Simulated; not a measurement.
# Ir3Ba3O6, r2SCAN: a self-consistent calculation at fixed positions

Program: an electronic-structure code (development build), plane waves with its own PAW datasets. The cell is a known structure type with other elements put in, then strained and with its atoms displaced. It was generated, and needn't be a real material.

## Input

Lengths are in Å, energies in eV and positions fractional. Keys for the starting density, mixing and convergence are left out.

```yaml
crystal:
  lattice:
    - [6.01819, -0.008448, 0.044535]
    - [-3.016411, 5.240596, -0.055901]
    - [0.051234, -0.044678, 6.936301]
  atoms:
    - { symbol: Ir, position: [0.503219, 0.996549, 0.332333] }
    - { symbol: Ir, position: [0.993126, 0.493225, 0.665783] }
    - { symbol: Ir, position: [0.504658, 0.493508, 0.000892] }
    - { symbol: Ba, position: [0.644502, 0.998575, 0.835851] }
    - { symbol: Ba, position: [0.992267, 0.645858, 0.162642] }
    - { symbol: Ba, position: [0.356506, 0.343997, 0.504896] }
    - { symbol: O, position: [0.413747, 0.186185, 0.142106] }
    - { symbol: O, position: [0.806359, 0.216712, 0.485757] }
    - { symbol: O, position: [0.783236, 0.590191, 0.813263] }
    - { symbol: O, position: [0.18975, 0.406911, 0.850796] }
    - { symbol: O, position: [0.200175, 0.806444, 0.517021] }
    - { symbol: O, position: [0.58637, 0.776909, 0.187286] }
kpoints:
  mp_grid: { grid: [4, 4, 3], shift: [0.0, 0.0, 0.5] }
magnetization:
  spin_polarized: false
scf:
  occupations: { method: gaussian, width: 0.1029 }
  lower_state_search: "off"
hamiltonian:
  pseudopotentials: { kind: paw }
  xc: r2scan
basis:
  ecutwfc: 500
```

## Result

- Free energy: -57144.1806 eV per cell, -4762.0151 eV per atom (its zero depends on the PAW datasets)
- Energy extrapolated to zero smearing: -57144.1567 eV per cell
- Valence electrons: 117
- k-points at the start of the run: 26
- Spin: not polarised

Electrons near each atom are the smooth valence density's integral over a sphere (radii in Å: Ir 1.40, Ba 1.40, O 0.95). The spheres may overlap, only waves up to 11 Å⁻¹ are summed, and the values aren't ionic charges.

| Atom | Electrons |
|---|---|
| Ir 1 | 16.53 |
| Ir 2 | 16.63 |
| Ir 3 | 16.56 |
| Ba 4 | 7.45 |
| Ba 5 | 7.47 |
| Ba 6 | 7.46 |
| O 7 | 5.72 |
| O 8 | 5.76 |
| O 9 | 5.77 |
| O 10 | 5.70 |
| O 11 | 5.69 |
| O 12 | 5.75 |

Long-wave Fourier components of the smooth valence density, as its integral over the cell times exp(-iG·r), in electrons:

| h k l | d, Å | Re | Im |
|---|---|---|---|
| 0 0 1 | 6.935 | 0.29 | 0.35 |
| 0 1 0 | 5.236 | -18.2 | -1.00 |
| 1 -1 0 | 5.224 | -18.4 | -1.71 |
| 1 0 0 | 5.212 | -18.3 | 1.81 |
| 1 -1 1 | 4.212 | 21.9 | -0.47 |
| 0 1 -1 | 4.205 | -18.5 | 29.5 |
| 1 0 1 | 4.179 | -17.7 | 29.9 |
| 1 0 -1 | 4.154 | -11.6 | -19.4 |
| 0 1 1 | 4.153 | -9.72 | -19.3 |
| 1 -1 -1 | 4.135 | 33.3 | -0.80 |
| 0 0 2 | 3.468 | 0.52 | -0.83 |
| 1 -2 0 | 3.023 | -19.8 | 6.88 |
| 1 1 0 | 3.016 | -19.8 | 5.52 |
| 2 -1 0 | 3.009 | -19.7 | -6.78 |

This state isn't known to be the ground state.
